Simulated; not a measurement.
# O8H4P2Cs2, PBE: a self-consistent calculation at fixed positions

Program: an electronic-structure code (development build), plane waves with its own PAW datasets. The cell is a slab in vacuum. It was generated, and needn't be a real material.

## Input

Lengths are in Å, energies in eV and positions fractional. Keys for the starting density, mixing and convergence are left out.

```yaml
crystal:
  lattice:
    - [7.912284, 0.0, 0.0]
    - [-1.565256, -4.781862, 0.0]
    - [0.0, 0.0, 19.89314896]
  atoms:
    - { symbol: O, position: [0.312587, 0.850255, 0.37223919] }
    - { symbol: O, position: [0.674797, 0.126781, 0.5372555] }
    - { symbol: H, position: [0.346053, 0.185824, 0.36948627] }
    - { symbol: H, position: [0.641763, 0.787448, 0.54111658] }
    - { symbol: P, position: [0.221473, 0.510564, 0.37032686] }
    - { symbol: P, position: [0.752865, 0.466429, 0.54077618] }
    - { symbol: O, position: [0.383748, 0.359225, 0.36803028] }
    - { symbol: O, position: [0.608182, 0.596899, 0.54069889] }
    - { symbol: H, position: [0.010041, 0.470692, 0.61993758] }
    - { symbol: H, position: [0.980197, 0.483773, 0.45498072] }
    - { symbol: O, position: [0.133435, 0.410713, 0.63196972] }
    - { symbol: O, position: [0.877057, 0.596315, 0.46968552] }
    - { symbol: O, position: [0.880737, 0.605331, 0.60693552] }
    - { symbol: O, position: [0.129696, 0.426413, 0.43938182] }
    - { symbol: Cs, position: [0.267879, 0.033206, 0.53936107] }
    - { symbol: Cs, position: [0.728382, 0.95611, 0.36939262] }
kpoints:
  mp_grid: { grid: [3, 4, 1], shift: [0.5, 0.0, 0.0] }
magnetization:
  spin_polarized: false
scf:
  occupations: { method: fermi_dirac }
hamiltonian:
  pseudopotentials: { kind: paw }
  xc: pbe
basis:
  ecutwfc: 420
efield:
  axis: 3
  dipole_correction: true
```

## Result

- Free energy: -17455.9087 eV per cell, -1090.9943 eV per atom (its zero depends on the PAW datasets)
- Energy extrapolated to zero smearing: -17455.7153 eV per cell
- Valence electrons: 80
- k-points at the start of the run: 7
- Spin: not polarised

Electrons near each atom are the smooth valence density's integral over a sphere (radii in Å: O 0.95, H 0.66, P 1.39, Cs 1.40). The spheres may overlap, only waves up to 11 Å⁻¹ are summed, and the values aren't ionic charges.

| Atom | Electrons |
|---|---|
| O 1 | 5.71 |
| O 2 | 5.73 |
| H 3 | 1.50 |
| H 4 | 1.20 |
| P 5 | 7.13 |
| P 6 | 8.19 |
| O 7 | 6.05 |
| O 8 | 6.16 |
| H 9 | 0.79 |
| H 10 | 0.76 |
| O 11 | 5.42 |
| O 12 | 5.78 |
| O 13 | 5.66 |
| O 14 | 5.85 |
| Cs 15 | 6.68 |
| Cs 16 | 6.67 |

Long-wave Fourier components of the smooth valence density, as its integral over the cell times exp(-iG·r), in electrons:

| h k l | d, Å | Re | Im |
|---|---|---|---|
| 0 0 1 | 19.893 | -65.6 | -7.49 |
| 0 0 2 | 9.947 | 31.8 | 7.32 |
| 1 0 0 | 7.520 | 2.32 | -1.15 |
| 1 0 1 | 7.034 | -8.72 | 5.20 |
| 1 0 -1 | 7.034 | 4.58 | -8.53 |
| 0 0 3 | 6.631 | 0.72 | 1.13 |
| 1 0 2 | 5.998 | 12.0 | 0.77 |
| 1 0 -2 | 5.998 | -9.45 | 15.2 |
| 1 0 3 | 4.973 | -10.7 | -13.7 |
| 1 0 -3 | 4.973 | 11.1 | -12.3 |
| 0 0 4 | 4.973 | -15.6 | -11.4 |
| 0 1 0 | 4.782 | -15.2 | 0.26 |
| 1 -1 0 | 4.761 | -4.86 | -0.91 |
| 0 1 1 | 4.649 | 13.7 | -5.21 |

This state isn't known to be the ground state.
